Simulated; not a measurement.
# SnRh2Se4Cd, PBE: a self-consistent calculation at fixed positions

Program: an electronic-structure code (development build), plane waves with its own PAW datasets. The cell is a known structure type with other elements put in, at an estimated volume. It was generated, and needn't be a real material.

## Input

Lengths are in Å, energies in eV and positions fractional. Keys for the starting density, mixing and convergence are left out.

```yaml
crystal:
  lattice:
    - [0.0, 5.9172, 0.0]
    - [5.9172, 0.0, 0.0]
    - [2.9586, 2.9586, -5.689136]
  atoms:
    - { symbol: Sn, position: [0.5, 0.5, 0.0] }
    - { symbol: Rh, position: [0.25, 0.75, 0.5] }
    - { symbol: Rh, position: [0.75, 0.25, 0.5] }
    - { symbol: Se, position: [0.4042, 0.4042, 0.7326] }
    - { symbol: Se, position: [0.5958, 0.1368, 0.2674] }
    - { symbol: Se, position: [0.8632, 0.8632, 0.7326] }
    - { symbol: Se, position: [0.1368, 0.5958, 0.2674] }
    - { symbol: Cd, position: [0.0, 0.0, 0.0] }
kpoints:
  mp_grid: { grid: [4, 4, 3], shift: [0.0, 0.0, 0.5] }
magnetization:
  spin_polarized: false
scf:
  occupations: { method: fermi_dirac }
  lower_state_search: "off"
hamiltonian:
  pseudopotentials: { kind: paw }
  xc: pbe
basis:
  ecutwfc: 420
```

## Result

- Free energy: -48961.0924 eV per cell, -6120.1366 eV per atom (its zero depends on the PAW datasets)
- Energy extrapolated to zero smearing: -48960.9930 eV per cell
- Valence electrons: 132
- k-points at the start of the run: 17
- Spin: not polarised

Electrons near each atom are the smooth valence density's integral over a sphere (radii in Å: Sn 1.40, Rh 1.40, Se 1.40, Cd 1.40). The spheres may overlap, only waves up to 11 Å⁻¹ are summed, and the values aren't ionic charges.

| Atom | Electrons |
|---|---|
| Sn 1 | 12.55 |
| Rh 2 | 16.24 |
| Rh 3 | 16.24 |
| Se 4 | 15.16 |
| Se 5 | 15.16 |
| Se 6 | 15.16 |
| Se 7 | 15.16 |
| Cd 8 | 18.65 |

Long-wave Fourier components of the smooth valence density, as its integral over the cell times exp(-iG·r), in electrons:

| h k l | d, Å | Re | Im |
|---|---|---|---|
| 0 0 1 | 5.689 | -6.59 | 0.00 |
| 0 1 0 | 5.250 | 1.19 | 0.00 |
| 1 0 0 | 5.250 | 1.19 | 0.00 |
| 0 1 1 | 5.250 | 1.19 | 0.00 |
| 1 0 1 | 5.250 | 1.19 | 0.00 |
| 1 1 1 | 4.184 | 0.43 | 0.00 |
| 1 -1 0 | 4.184 | 0.43 | 0.00 |
| 1 1 0 | 3.371 | 46.6 | 45.5 |
| 1 1 2 | 3.371 | 46.6 | -45.5 |
| 1 -1 1 | 3.371 | 46.6 | 45.5 |
| 1 -1 -1 | 3.371 | 46.6 | -45.5 |
| 0 1 -1 | 3.193 | 10.2 | 0.00 |
| 1 0 -1 | 3.193 | 10.2 | 0.00 |
| 0 1 2 | 3.193 | 10.2 | 0.00 |

This state isn't known to be the ground state.
